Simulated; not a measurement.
# F11NaSc2Cu, PBEsol: a self-consistent calculation at fixed positions

Program: an electronic-structure code (development build), plane waves with its own PAW datasets. The cell is a known structure type with other elements put in, then strained and with its atoms displaced. It was generated, and needn't be a real material.

## Input

Lengths are in Å, energies in eV and positions fractional. Keys for the starting density, mixing and convergence are left out.

```yaml
crystal:
  lattice:
    - [8.000505, 0.037241, -0.163807]
    - [-0.646233, 5.775703, -0.086502]
    - [-2.313274, -2.02317, 4.998111]
  atoms:
    - { symbol: F, position: [0.347427, 0.72067, 0.613782] }
    - { symbol: F, position: [0.648902, 0.268736, 0.405914] }
    - { symbol: F, position: [0.012964, 0.375525, 0.366593] }
    - { symbol: F, position: [0.968291, 0.656124, 0.633272] }
    - { symbol: Na, position: [0.001434, 0.971147, 0.971304] }
    - { symbol: F, position: [0.48204, 0.545831, 0.986794] }
    - { symbol: F, position: [0.308947, 0.207408, 0.496383] }
    - { symbol: F, position: [0.69003, 0.801295, 0.469748] }
    - { symbol: Sc, position: [0.214148, 0.512912, 0.719106] }
    - { symbol: Sc, position: [0.758713, 0.462239, 0.259209] }
    - { symbol: F, position: [0.122831, 0.271603, 0.861776] }
    - { symbol: F, position: [0.891203, 0.754031, 0.144149] }
    - { symbol: F, position: [0.686894, 0.139935, 0.898994] }
    - { symbol: F, position: [0.268189, 0.767439, 0.046133] }
    - { symbol: Cu, position: [0.489094, 0.97489, 0.495852] }
kpoints:
  mp_grid: { grid: [3, 4, 4], shift: [0.5, 0.5, 0.0] }
magnetization:
  spin_polarized: true
scf:
  occupations: { method: methfessel_paxton, width: 0.0812 }
hamiltonian:
  pseudopotentials: { kind: paw }
  xc: pbesol
basis:
  ecutwfc: 420
```

## Result

- Free energy: -21099.6531 eV per cell, -1406.6435 eV per atom (its zero depends on the PAW datasets)
- Energy extrapolated to zero smearing: -21099.6512 eV per cell
- Valence electrons: 127
- k-points at the start of the run: 24
- Spin: collinear
- Total spin moment of the cell: about 3.0 μB

Electrons near each atom are the smooth valence density's integral over a sphere (radii in Å: F 0.96, Na 1.40, Sc 1.40, Cu 1.40). The spheres may overlap, only waves up to 11 Å⁻¹ are summed, and the values aren't ionic charges. The spin moments are the program's own, from other spheres that don't overlap.

| Atom | Electrons | Spin moment, μB |
|---|---|---|
| F 1 | 6.66 | 0.14 |
| F 2 | 6.65 | 0.08 |
| F 3 | 6.78 | 0.06 |
| F 4 | 6.74 | 0.09 |
| Na 5 | 8.38 | 0.00 |
| F 6 | 6.62 | 0.26 |
| F 7 | 6.59 | 0.25 |
| F 8 | 6.60 | 0.25 |
| Sc 9 | 10.70 | 0.00 |
| Sc 10 | 9.87 | 0.00 |
| F 11 | 6.60 | 0.23 |
| F 12 | 6.53 | 0.34 |
| F 13 | 6.63 | 0.15 |
| F 14 | 6.68 | 0.15 |
| Cu 15 | 17.99 | 0.93 |

Long-wave Fourier components of the smooth valence density, as its integral over the cell times exp(-iG·r), in electrons:

| h k l | d, Å | Re | Im |
|---|---|---|---|
| 1 0 0 | 7.013 | -6.15 | -2.12 |
| 1 0 -1 | 5.397 | -1.08 | -2.21 |
| 0 1 0 | 5.316 | -1.14 | 6.77 |
| 1 -1 0 | 4.929 | -18.3 | 4.21 |
| 0 0 1 | 4.914 | -16.8 | 2.57 |
| 0 1 -1 | 4.625 | -3.84 | 1.07 |
| 1 1 -1 | 4.294 | 56.5 | 4.04 |
| 2 0 -1 | 3.837 | -10.8 | -3.95 |
| 1 1 0 | 3.772 | -11.7 | 3.05 |
| 1 -1 1 | 3.537 | 5.62 | 1.00 |
| 2 0 0 | 3.507 | 4.96 | -0.82 |
| 1 -1 -1 | 3.426 | 41.6 | 1.15 |
| 2 -1 0 | 3.379 | 38.5 | -4.95 |
| 1 0 1 | 3.349 | 40.2 | -0.17 |

This state isn't known to be the ground state.
